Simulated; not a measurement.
# H2S, r2SCAN: a self-consistent calculation at fixed positions

Program: an electronic-structure code (development build), plane waves with its own PAW datasets. The cell is a known structure type with other elements put in, at an estimated volume, with no exact symmetry. It was generated, and needn't be a real material.

## Input

Lengths are in Å, energies in eV and positions fractional. Keys for the starting density, mixing and convergence are left out.

```yaml
crystal:
  lattice:
    - [0.06580922, 2.78492443, 2.77846463]
    - [2.74874797, 0.06271653, 2.78155831]
    - [2.76903158, 2.80830074, 0.04243292]
  atoms:
    - { symbol: H, position: [0.221139, 0.187725, 0.298065] }
    - { symbol: H, position: [0.704094, 0.772848, 0.798914] }
    - { symbol: S, position: [0.992511, 0.019162, 0.005811] }
kpoints:
  mp_grid: { grid: [6, 6, 6], shift: [0.5, 0.5, 0.5] }
magnetization:
  spin_polarized: false
scf:
  occupations: { method: fermi_dirac }
  lower_state_search: "off"
hamiltonian:
  pseudopotentials: { kind: paw }
  xc: r2scan
basis:
  ecutwfc: 500
```

## Result

- Free energy: -933.7278 eV per cell, -311.2426 eV per atom (its zero depends on the PAW datasets)
- Energy extrapolated to zero smearing: -933.7213 eV per cell
- Valence electrons: 8
- k-points at the start of the run: 108
- Spin: not polarised

Electrons near each atom are the smooth valence density's integral over a sphere (radii in Å: H 0.66, S 1.32). The spheres may overlap, only waves up to 11 Å⁻¹ are summed, and the values aren't ionic charges.

| Atom | Electrons |
|---|---|
| H 1 | 0.39 |
| H 2 | 0.38 |
| S 3 | 4.88 |

Long-wave Fourier components of the smooth valence density, as the integral over the cell of the density times exp(-iG·r), in electrons:

| h k l | d, Å | Re | Im |
|---|---|---|---|
| 1 1 1 | 3.241 | 2.60 | -0.34 |
| 0 0 1 | 3.175 | 2.75 | -0.09 |
| 0 1 0 | 3.144 | 2.94 | -0.29 |
| 1 0 0 | 3.139 | 2.64 | 0.10 |
| 1 0 1 | 2.764 | 1.22 | 0.09 |
| 1 1 0 | 2.758 | 1.27 | -0.55 |
| 0 1 1 | 2.725 | 1.18 | -0.15 |
| 1 1 2 | 1.971 | 1.21 | -0.25 |
| 2 1 1 | 1.966 | 1.20 | 0.16 |
| 1 2 1 | 1.954 | 1.10 | -0.02 |
| 0 1 -1 | 1.939 | 1.07 | 0.21 |
| 1 0 -1 | 1.923 | 1.02 | 0.37 |
| 1 -1 0 | 1.911 | 1.05 | 0.15 |
| 2 1 2 | 1.688 | 0.31 | 0.01 |

This state isn't known to be the ground state.
